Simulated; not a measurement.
# RuLuSr2O6, r2SCAN +U: a self-consistent calculation at fixed positions

Program: an electronic-structure code (development build), plane waves with its own PAW datasets. The cell is a known structure type with other elements put in, at an estimated volume. It was generated, and needn't be a real material.

## Input

Lengths are in Å, energies in eV and positions fractional. Keys for the starting density, mixing and convergence are left out.

```yaml
crystal:
  lattice:
    - [0.0, 4.19428814, 4.19428814]
    - [4.19428814, 0.0, 4.19428814]
    - [4.19428814, 4.19428814, 0.0]
  atoms:
    - { symbol: Ru, position: [0.0, 0.0, 0.0], spin: 3.0 }
    - { symbol: Lu, position: [0.5, 0.5, 0.5] }
    - { symbol: Sr, position: [0.25, 0.25, 0.25] }
    - { symbol: Sr, position: [0.75, 0.75, 0.75] }
    - { symbol: O, position: [0.762261429, 0.237738571, 0.237738571] }
    - { symbol: O, position: [0.237738571, 0.762261429, 0.762261429] }
    - { symbol: O, position: [0.237738571, 0.762261429, 0.237738571] }
    - { symbol: O, position: [0.762261429, 0.237738571, 0.762261429] }
    - { symbol: O, position: [0.237738571, 0.237738571, 0.762261429] }
    - { symbol: O, position: [0.762261429, 0.762261429, 0.237738571] }
kpoints:
  mp_grid: { grid: [4, 4, 4], shift: [0.0, 0.0, 0.0] }
magnetization:
  spin_polarized: true
scf:
  occupations: { method: fermi_dirac }
hamiltonian:
  pseudopotentials: { kind: paw }
  xc: r2scan
  hubbard:
    projectors: all-electron-ortho-atomic
    sites: [{ species: Ru, l: d, u_eff: 1.95 }]
basis:
  ecutwfc: 500
```

## Result

- Free energy: -31165.5377 eV per cell, -3116.5538 eV per atom (its zero depends on the PAW datasets)
- Energy extrapolated to zero smearing: -31165.5375 eV per cell
- Valence electrons: 97
- k-points at the start of the run: 8
- Spin: collinear
- Total spin moment of the cell: about 3.0 μB

Electrons near each atom are the smooth valence density's integral over a sphere (radii in Å: Ru 1.40, Lu 1.40, Sr 1.40, O 0.95). The spheres may overlap, only waves up to 11 Å⁻¹ are summed, and the values aren't ionic charges. The spin moments are the program's own, from other spheres that don't overlap.

| Atom | Electrons | Spin moment, μB |
|---|---|---|
| Ru 1 | 15.44 | 1.73 |
| Lu 2 | 23.16 | 0.01 |
| Sr 3 | 7.90 | 0.01 |
| Sr 4 | 7.90 | 0.01 |
| O 5 | 5.69 | 0.10 |
| O 6 | 5.69 | 0.10 |
| O 7 | 5.69 | 0.10 |
| O 8 | 5.69 | 0.10 |
| O 9 | 5.69 | 0.10 |
| O 10 | 5.69 | 0.10 |

Eigenvalues of the Hubbard occupation matrices (spin up; spin down):

- Ru 1 4d: 0.52 0.52 0.99 0.99 0.99; 0.33 0.33 0.33 0.45 0.45

Long-wave Fourier components of the smooth valence density, as the integral over the cell of the density times exp(-iG·r), in electrons:

| h k l | d, Å | Re | Im |
|---|---|---|---|
| 0 0 1 | 4.843 | -5.90 | 0.00 |
| 0 1 0 | 4.843 | -5.90 | 0.00 |
| 1 0 0 | 4.843 | -5.90 | 0.00 |
| 1 1 1 | 4.843 | -5.90 | 0.00 |
| 0 1 1 | 4.194 | 29.9 | 0.00 |
| 1 0 1 | 4.194 | 29.9 | 0.00 |
| 1 1 0 | 4.194 | 29.9 | 0.00 |
| 0 1 -1 | 2.966 | 26.6 | 0.00 |
| 1 0 -1 | 2.966 | 26.6 | 0.00 |
| 1 1 2 | 2.966 | 26.6 | 0.00 |
| 1 2 1 | 2.966 | 26.6 | 0.00 |
| 1 -1 0 | 2.966 | 26.6 | 0.00 |
| 2 1 1 | 2.966 | 26.6 | 0.00 |
| 0 1 2 | 2.529 | -8.17 | 0.00 |

This state isn't known to be the ground state.
